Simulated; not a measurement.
# TmPt3, a composed functional: a self-consistent calculation at fixed positions

Program: an electronic-structure code (development build), plane waves with its own PAW datasets. The cell is a known structure type with other elements put in, then strained and with its atoms displaced. It was generated, and needn't be a real material.

## Input

Lengths are in Å, energies in eV and positions fractional. Keys for the starting density, mixing and convergence are left out.

```yaml
crystal:
  lattice:
    - [4.153083, 0.065452, -0.054171]
    - [0.065452, 3.810427, -0.070733]
    - [-0.054171, -0.070733, 3.927104]
  atoms:
    - { symbol: Tm, position: [0.984182, 0.973579, 0.006555] }
    - { symbol: Pt, position: [0.009239, 0.51594, 0.529063] }
    - { symbol: Pt, position: [0.503018, 0.990985, 0.48605] }
    - { symbol: Pt, position: [0.485175, 0.517315, 0.03365] }
kpoints:
  mp_grid: { grid: [4, 5, 5], shift: [0.0, 0.5, 0.5] }
magnetization:
  spin_polarized: false
scf:
  occupations: { method: methfessel_paxton, width: 0.0837 }
  lower_state_search: "off"
hamiltonian:
  pseudopotentials: { kind: paw }
  xc: { exchange: rpw86, correlation: lyp }
basis:
  ecutwfc: 420
```

## Result

- Free energy: -50730.7686 eV per cell, -12682.6922 eV per atom (its zero depends on the PAW datasets)
- Energy extrapolated to zero smearing: -50730.7692 eV per cell
- Valence electrons: 77
- k-points at the start of the run: 51
- Spin: not polarised

Electrons near each atom are the smooth valence density's integral over a sphere (radii in Å: Tm 1.40, Pt 1.40). The spheres may overlap, only waves up to 11 Å⁻¹ are summed, and the values aren't ionic charges.

| Atom | Electrons |
|---|---|
| Tm 1 | 21.46 |
| Pt 2 | 17.27 |
| Pt 3 | 17.26 |
| Pt 4 | 17.29 |

Long-wave Fourier components of the smooth valence density, as its integral over the cell times exp(-iG·r), in electrons:

| h k l | d, Å | Re | Im |
|---|---|---|---|
| 1 0 0 | 4.150 | 4.74 | 0.03 |
| 0 0 1 | 3.924 | 4.75 | -2.27 |
| 0 1 0 | 3.807 | 4.67 | 6.42 |
| 1 0 -1 | 2.889 | 5.26 | -3.42 |
| 1 1 0 | 2.852 | 4.54 | 5.11 |
| 1 0 1 | 2.815 | 5.23 | 5.23 |
| 0 1 -1 | 2.783 | 4.66 | 3.24 |
| 1 -1 0 | 2.762 | 4.73 | 1.34 |
| 0 1 1 | 2.685 | 5.06 | 0.78 |
| 1 1 -1 | 2.357 | 37.3 | 5.42 |
| 1 -1 1 | 2.268 | 36.2 | -2.46 |
| 1 1 1 | 2.259 | 35.2 | -0.52 |
| 1 -1 -1 | 2.249 | 35.0 | 3.25 |
| 2 0 0 | 2.075 | 31.9 | 2.56 |

This state isn't known to be the ground state.
